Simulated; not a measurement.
# Au2SrSi2, r2SCAN: a self-consistent calculation at fixed positions

Program: an electronic-structure code (development build), plane waves with its own PAW datasets. The cell is strained, with displaced atoms. It was generated, and needn't be a real material.

## Input

Lengths are in Å, energies in eV and positions fractional. Keys for the starting density, mixing and convergence are left out.

```yaml
crystal:
  lattice:
    - [-0.044845, 4.405043, 0.037309]
    - [4.235425, -0.044845, 0.031875]
    - [2.058309, 2.136814, -4.950627]
  atoms:
    - { symbol: Au, position: [0.769043, 0.256951, 0.497403] }
    - { symbol: Au, position: [0.236529, 0.732516, 0.507088] }
    - { symbol: Sr, position: [0.976364, 0.978021, 0.022445] }
    - { symbol: Si, position: [0.335419, 0.332764, 0.285912] }
    - { symbol: Si, position: [0.646088, 0.615769, 0.725146] }
kpoints:
  mp_grid: { grid: [5, 5, 4], shift: [0.5, 0.5, 0.5] }
magnetization:
  spin_polarized: false
scf:
  occupations: { method: fermi_dirac, width: 0.0393 }
  lower_state_search: "off"
hamiltonian:
  pseudopotentials: { kind: paw }
  xc: r2scan
basis:
  ecutwfc: 500
```

## Result

- Free energy: -31161.5963 eV per cell, -6232.3193 eV per atom (its zero depends on the PAW datasets)
- Energy extrapolated to zero smearing: -31161.5905 eV per cell
- Valence electrons: 56
- k-points at the start of the run: 50
- Spin: not polarised

Electrons near each atom are the smooth valence density's integral over a sphere (radii in Å: Au 1.40, Sr 1.40, Si 1.40). The spheres may overlap, only waves up to 11 Å⁻¹ are summed, and the values aren't ionic charges.

| Atom | Electrons |
|---|---|
| Au 1 | 18.31 |
| Au 2 | 18.28 |
| Sr 3 | 8.12 |
| Si 4 | 3.79 |
| Si 5 | 3.74 |

Long-wave Fourier components of the smooth valence density, as the integral over the cell of the density times exp(-iG·r), in electrons:

| h k l | d, Å | Re | Im |
|---|---|---|---|
| 0 0 1 | 4.984 | -25.3 | -0.55 |
| 1 0 0 | 4.054 | 6.85 | 0.74 |
| 1 0 1 | 4.003 | 1.32 | 0.05 |
| 0 1 0 | 3.919 | 1.45 | 0.38 |
| 0 1 1 | 3.876 | 4.91 | -0.30 |
| 1 -1 0 | 3.085 | -17.0 | 1.02 |
| 1 1 1 | 3.021 | -16.7 | 1.08 |
| 1 0 -1 | 2.675 | 2.31 | 1.27 |
| 0 1 -1 | 2.634 | 7.05 | 1.39 |
| 1 0 2 | 2.631 | 5.76 | -0.56 |
| 1 -1 -1 | 2.624 | 23.9 | -0.13 |
| 1 -1 1 | 2.622 | 24.1 | -1.80 |
| 1 1 0 | 2.610 | 23.3 | 1.27 |
| 0 1 2 | 2.595 | 4.48 | -0.44 |

This state isn't known to be the ground state.
